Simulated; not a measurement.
# CsCdCl3, r2SCAN: a self-consistent calculation at fixed positions

Program: an electronic-structure code (development build), plane waves with its own PAW datasets. The cell is a slab in vacuum. It was generated, and needn't be a real material.

## Input

Lengths are in Å, energies in eV and positions fractional. Keys for the starting density, mixing and convergence are left out.

```yaml
crystal:
  lattice:
    - [5.419199, 0.0, 0.0]
    - [-0.32265, -5.230568, 0.0]
    - [0.0, 0.0, 14.153034]
  atoms:
    - { symbol: Cs, position: [0.013898, 0.140195, 0.273524] }
    - { symbol: Cd, position: [0.462494, 0.530857, 0.109509] }
    - { symbol: Cl, position: [0.50352, 0.588394, 0.27568] }
    - { symbol: Cl, position: [0.509086, 0.038275, 0.107776] }
    - { symbol: Cl, position: [0.082075, 0.516866, 0.094249] }
kpoints:
  mp_grid: { grid: [4, 4, 1], shift: [0.5, 0.0, 0.0] }
magnetization:
  spin_polarized: false
scf:
  occupations: { method: fermi_dirac }
  lower_state_search: "off"
hamiltonian:
  pseudopotentials: { kind: paw }
  xc: r2scan
basis:
  ecutwfc: 500
```

## Result

- Free energy: -17211.3094 eV per cell, -3442.2619 eV per atom (its zero depends on the PAW datasets)
- Energy extrapolated to zero smearing: -17211.3094 eV per cell
- Valence electrons: 50
- k-points at the start of the run: 8
- Spin: not polarised

Electrons near each atom are the smooth valence density's integral over a sphere (radii in Å: Cs 1.40, Cd 1.40, Cl 1.28). The spheres may overlap, only waves up to 11 Å⁻¹ are summed, and the values aren't ionic charges.

| Atom | Electrons |
|---|---|
| Cs 1 | 6.68 |
| Cd 2 | 18.98 |
| Cl 3 | 6.27 |
| Cl 4 | 6.23 |
| Cl 5 | 6.47 |

Long-wave Fourier components of the smooth valence density, as its integral over the cell times exp(-iG·r), in electrons:

| h k l | d, Å | Re | Im |
|---|---|---|---|
| 0 0 1 | 14.153 | 23.8 | -35.6 |
| 0 0 2 | 7.077 | -5.59 | -25.8 |
| 1 0 0 | 5.409 | -17.2 | -7.00 |
| 0 1 0 | 5.231 | -17.8 | 0.93 |
| 1 0 1 | 5.053 | -17.1 | 6.01 |
| 1 0 -1 | 5.053 | -8.57 | -16.2 |
| 0 1 1 | 4.906 | -12.6 | 13.3 |
| 0 1 -1 | 4.906 | -12.8 | -9.16 |
| 0 0 3 | 4.718 | -6.43 | -14.8 |
| 1 0 2 | 4.297 | -7.98 | 14.6 |
| 1 0 -2 | 4.297 | 3.39 | -17.3 |
| 0 1 2 | 4.206 | -0.13 | 16.3 |
| 0 1 -2 | 4.206 | -5.26 | -13.0 |
| 1 -1 0 | 3.881 | 12.2 | 13.1 |

This state isn't known to be the ground state.
